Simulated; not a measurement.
# Pb2Au4, PBE: a self-consistent calculation at fixed positions

Program: an electronic-structure code (development build), plane waves with its own PAW datasets. The cell matches entry 1510457 of the Crystallography Open Database, at 0.999 times its volume per atom.

## Input

Lengths are in Å, energies in eV and positions fractional. Keys for the starting density, mixing and convergence are left out.

```yaml
crystal:
  lattice:
    - [0.0, 3.96158, 3.96158]
    - [3.96158, 0.0, 3.96158]
    - [3.96158, 3.96158, 0.0]
  atoms:
    - { symbol: Pb, position: [0.0, 0.0, 0.0] }
    - { symbol: Pb, position: [0.25, 0.25, 0.25] }
    - { symbol: Au, position: [0.625, 0.625, 0.625] }
    - { symbol: Au, position: [0.125, 0.625, 0.625] }
    - { symbol: Au, position: [0.625, 0.625, 0.125] }
    - { symbol: Au, position: [0.625, 0.125, 0.625] }
kpoints:
  mp_grid: { grid: [4, 4, 4], shift: [0.0, 0.0, 0.0] }
magnetization:
  spin_polarized: false
scf:
  occupations: { method: fermi_dirac }
  lower_state_search: "off"
hamiltonian:
  pseudopotentials: { kind: paw }
  xc: pbe
basis:
  ecutwfc: 420
```

## Result

- Free energy: -76410.3358 eV per cell, -12735.0560 eV per atom (its zero depends on the PAW datasets)
- Energy extrapolated to zero smearing: -76410.3041 eV per cell
- Valence electrons: 104
- k-points at the start of the run: 8
- Spin: not polarised

Electrons near each atom are the smooth valence density's integral over a sphere (radii in Å: Pb 1.40, Au 1.40). The spheres may overlap, only waves up to 11 Å⁻¹ are summed, and the values aren't ionic charges.

| Atom | Electrons |
|---|---|
| Pb 1 | 11.95 |
| Pb 2 | 11.95 |
| Au 3 | 17.89 |
| Au 4 | 17.89 |
| Au 5 | 17.89 |
| Au 6 | 17.89 |

Long-wave Fourier components of the smooth valence density, as its integral over the cell times exp(-iG·r), in electrons:

| h k l | d, Å | Re | Im |
|---|---|---|---|
| 0 0 1 | 4.574 | -11.2 | 11.2 |
| 0 1 0 | 4.574 | -11.2 | 11.2 |
| 1 0 0 | 4.574 | -11.2 | 11.2 |
| 1 1 1 | 4.574 | -11.2 | -11.2 |
| 0 1 -1 | 2.801 | 13.8 | 0.00 |
| 1 0 -1 | 2.801 | 13.8 | 0.00 |
| 1 1 2 | 2.801 | 13.8 | 0.00 |
| 1 2 1 | 2.801 | 13.8 | 0.00 |
| 1 -1 0 | 2.801 | 13.8 | 0.00 |
| 2 1 1 | 2.801 | 13.8 | 0.00 |
| 0 1 2 | 2.389 | 18.6 | 18.6 |
| 0 2 1 | 2.389 | 18.6 | 18.6 |
| 1 0 2 | 2.389 | 18.6 | 18.6 |
| 1 2 2 | 2.389 | 18.6 | -18.6 |

This state isn't known to be the ground state.
